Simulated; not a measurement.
# Sc2Br4, r2SCAN: a self-consistent calculation at fixed positions

Program: an electronic-structure code (development build), plane waves with its own PAW datasets. The cell is a known structure type with other elements put in, at an estimated volume. It was generated, and needn't be a real material.

## Input

Lengths are in Å, energies in eV and positions fractional. Keys for the starting density, mixing and convergence are left out.

```yaml
crystal:
  lattice:
    - [6.486683, 0.0, 0.0]
    - [0.0, 6.780198, 0.0]
    - [0.0, 0.0, 4.275536]
  atoms:
    - { symbol: Sc, position: [0.0, 0.0, 0.0] }
    - { symbol: Sc, position: [0.5, 0.5, 0.5] }
    - { symbol: Br, position: [0.2636, 0.3417, 0.0] }
    - { symbol: Br, position: [0.7364, 0.6583, 0.0] }
    - { symbol: Br, position: [0.7636, 0.1583, 0.5] }
    - { symbol: Br, position: [0.2364, 0.8417, 0.5] }
kpoints:
  mp_grid: { grid: [3, 3, 4], shift: [0.0, 0.5, 0.0] }
magnetization:
  spin_polarized: false
scf:
  occupations: { method: fermi_dirac }
  lower_state_search: "off"
hamiltonian:
  pseudopotentials: { kind: paw }
  xc: r2scan
basis:
  ecutwfc: 500
```

## Result

- Free energy: -15462.0169 eV per cell, -2577.0028 eV per atom (its zero depends on the PAW datasets)
- Energy extrapolated to zero smearing: -15461.8667 eV per cell
- Valence electrons: 50
- k-points at the start of the run: 12
- Spin: not polarised

Electrons near each atom are the smooth valence density's integral over a sphere (radii in Å: Sc 1.40, Br 1.40). The spheres may overlap, only waves up to 11 Å⁻¹ are summed, and the values aren't ionic charges.

| Atom | Electrons |
|---|---|
| Sc 1 | 9.33 |
| Sc 2 | 9.33 |
| Br 3 | 6.13 |
| Br 4 | 6.13 |
| Br 5 | 6.13 |
| Br 6 | 6.13 |

Long-wave Fourier components of the smooth valence density, as its integral over the cell times exp(-iG·r), in electrons:

| h k l | d, Å | Re | Im |
|---|---|---|---|
| 1 1 0 | 4.687 | 17.3 | 0.00 |
| 1 -1 0 | 4.687 | 17.3 | 0.00 |
| 0 1 1 | 3.616 | 6.02 | 0.00 |
| 0 1 -1 | 3.616 | 6.02 | 0.00 |
| 1 0 1 | 3.570 | 12.9 | 0.00 |
| 1 0 -1 | 3.570 | 12.9 | 0.00 |
| 0 2 0 | 3.390 | 8.15 | 0.00 |
| 2 0 0 | 3.243 | 0.47 | 0.00 |
| 1 1 1 | 3.159 | -10.5 | 0.00 |
| 1 1 -1 | 3.159 | -10.5 | 0.00 |
| 1 -1 1 | 3.159 | 10.5 | 0.00 |
| 1 -1 -1 | 3.159 | 10.5 | 0.00 |
| 1 2 0 | 3.005 | 10.5 | 0.00 |
| 1 -2 0 | 3.005 | -10.5 | 0.00 |

This state isn't known to be the ground state.
